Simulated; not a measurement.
# ErSi2Ir2, a composed functional: a self-consistent calculation at fixed positions

Program: an electronic-structure code (development build), plane waves with its own PAW datasets. The cell is a known structure type with other elements put in, at an estimated volume. It was generated, and needn't be a real material.

## Input

Lengths are in Å, energies in eV and positions fractional. Keys for the starting density, mixing and convergence are left out.

```yaml
crystal:
  lattice:
    - [0.0, 4.056211, 0.0]
    - [4.056211, 0.0, 0.0]
    - [2.028105, 2.028105, -5.235216]
  atoms:
    - { symbol: Er, position: [0.0, 0.0, 0.0] }
    - { symbol: Si, position: [0.38, 0.38, 0.24] }
    - { symbol: Si, position: [0.62, 0.62, 0.76] }
    - { symbol: Ir, position: [0.75, 0.25, 0.5] }
    - { symbol: Ir, position: [0.25, 0.75, 0.5] }
kpoints:
  mp_grid: { grid: [5, 5, 4], shift: [0.0, 0.0, 0.0] }
magnetization:
  spin_polarized: false
scf:
  occupations: { method: fermi_dirac }
  lower_state_search: standard
hamiltonian:
  pseudopotentials: { kind: paw }
  xc: { exchange: r2scan, correlation: pbesol }
basis:
  ecutwfc: 500
```

## Result

- Free energy: -37319.6156 eV per cell, -7463.9231 eV per atom (its zero depends on the PAW datasets)
- Energy extrapolated to zero smearing: -37319.4263 eV per cell
- Valence electrons: 64
- k-points at the start of the run: 51 (the crystal's symmetry wasn't imposed)
- Spin: not polarised

Electrons near each atom are the smooth valence density's integral over a sphere (radii in Å: Er 1.40, Si 1.40, Ir 1.40). The spheres may overlap, only waves up to 11 Å⁻¹ are summed, and the values aren't ionic charges.

| Atom | Electrons |
|---|---|
| Er 1 | 19.93 |
| Si 2 | 3.89 |
| Si 3 | 3.89 |
| Ir 4 | 16.21 |
| Ir 5 | 16.21 |

Long-wave Fourier components of the smooth valence density, as its integral over the cell times exp(-iG·r), in electrons:

| h k l | d, Å | Re | Im |
|---|---|---|---|
| 0 0 1 | 5.235 | -9.33 | 0.00 |
| 0 1 0 | 3.782 | 13.9 | 0.00 |
| 1 0 0 | 3.782 | 13.9 | 0.00 |
| 0 1 1 | 3.782 | 13.9 | 0.00 |
| 1 0 1 | 3.782 | 13.9 | 0.00 |
| 1 -1 0 | 2.868 | -3.15 | 0.00 |
| 1 1 1 | 2.868 | -3.15 | 0.00 |
| 0 1 -1 | 2.646 | 14.2 | 0.00 |
| 1 0 -1 | 2.646 | 14.2 | 0.00 |
| 0 1 2 | 2.646 | 14.2 | 0.00 |
| 1 0 2 | 2.646 | 14.2 | 0.00 |
| 0 0 2 | 2.618 | 28.8 | 0.00 |
| 1 1 0 | 2.515 | 29.1 | 0.00 |
| 1 -1 1 | 2.515 | 29.2 | 0.00 |

This state isn't known to be the ground state.
